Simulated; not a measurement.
# Ru2HoSi2, PBE: a self-consistent calculation at fixed positions

Program: an electronic-structure code (development build), plane waves with its own PAW datasets. The cell is strained, with displaced atoms. It was generated, and needn't be a real material.

## Input

Lengths are in Å, energies in eV and positions fractional. Keys for the starting density, mixing and convergence are left out.

```yaml
crystal:
  lattice:
    - [-0.015072, 3.937119, -0.028162]
    - [4.208137, -0.015072, 0.009991]
    - [2.085018, 1.993481, -4.740206]
  atoms:
    - { symbol: Ru, position: [0.737602, 0.24185, 0.52508], spin: 2.0 }
    - { symbol: Ru, position: [0.234701, 0.742421, 0.506612], spin: 2.0 }
    - { symbol: Ho, position: [0.030685, 0.985673, 0.003309], spin: 4.0 }
    - { symbol: Si, position: [0.400084, 0.342817, 0.254578] }
    - { symbol: Si, position: [0.620548, 0.671774, 0.796739] }
kpoints:
  mp_grid: { grid: [5, 5, 4], shift: [0.5, 0.0, 0.5] }
magnetization:
  spin_polarized: true
scf:
  occupations: { method: fermi_dirac }
hamiltonian:
  pseudopotentials: { kind: paw }
  xc: pbe
basis:
  ecutwfc: 420
```

## Result

- Free energy: -24351.2947 eV per cell, -4870.2589 eV per atom (its zero depends on the PAW datasets)
- Energy extrapolated to zero smearing: -24351.2038 eV per cell
- Valence electrons: 61
- k-points at the start of the run: 50
- Spin: collinear
- Total spin moment of the cell: about 3.8 μB

Electrons near each atom are the smooth valence density's integral over a sphere (radii in Å: Ru 1.40, Ho 1.40, Si 1.40). The spheres may overlap, only waves up to 11 Å⁻¹ are summed, and the values aren't ionic charges. The spin moments are the program's own, from other spheres that don't overlap.

| Atom | Electrons | Spin moment, μB |
|---|---|---|
| Ru 1 | 15.54 | 0.03 |
| Ru 2 | 15.46 | 0.03 |
| Ho 3 | 18.98 | 3.68 |
| Si 4 | 4.19 | 0.00 |
| Si 5 | 4.19 | 0.00 |

Long-wave Fourier components of the smooth valence density, as its integral over the cell times exp(-iG·r), in electrons:

| h k l | d, Å | Re | Im |
|---|---|---|---|
| 0 0 1 | 4.731 | -8.04 | 2.12 |
| 0 1 0 | 3.852 | 13.8 | 1.51 |
| 0 1 1 | 3.838 | 13.5 | 1.75 |
| 1 0 1 | 3.653 | 10.9 | -2.65 |
| 1 0 0 | 3.617 | 12.5 | -2.72 |
| 1 -1 0 | 2.885 | -4.21 | -4.43 |
| 1 1 1 | 2.864 | -3.76 | -2.85 |
| 0 1 -1 | 2.529 | 11.7 | 1.27 |
| 0 1 2 | 2.518 | 10.2 | 0.72 |
| 1 0 2 | 2.478 | 13.8 | -3.15 |
| 1 -1 1 | 2.478 | 26.5 | -4.40 |
| 1 1 2 | 2.458 | 27.2 | -2.79 |
| 1 -1 -1 | 2.449 | 26.9 | -0.76 |
| 1 0 -1 | 2.445 | 12.5 | -1.79 |

This state isn't known to be the ground state. An open f shell has many self-consistent states, and a run often ends in a higher one.
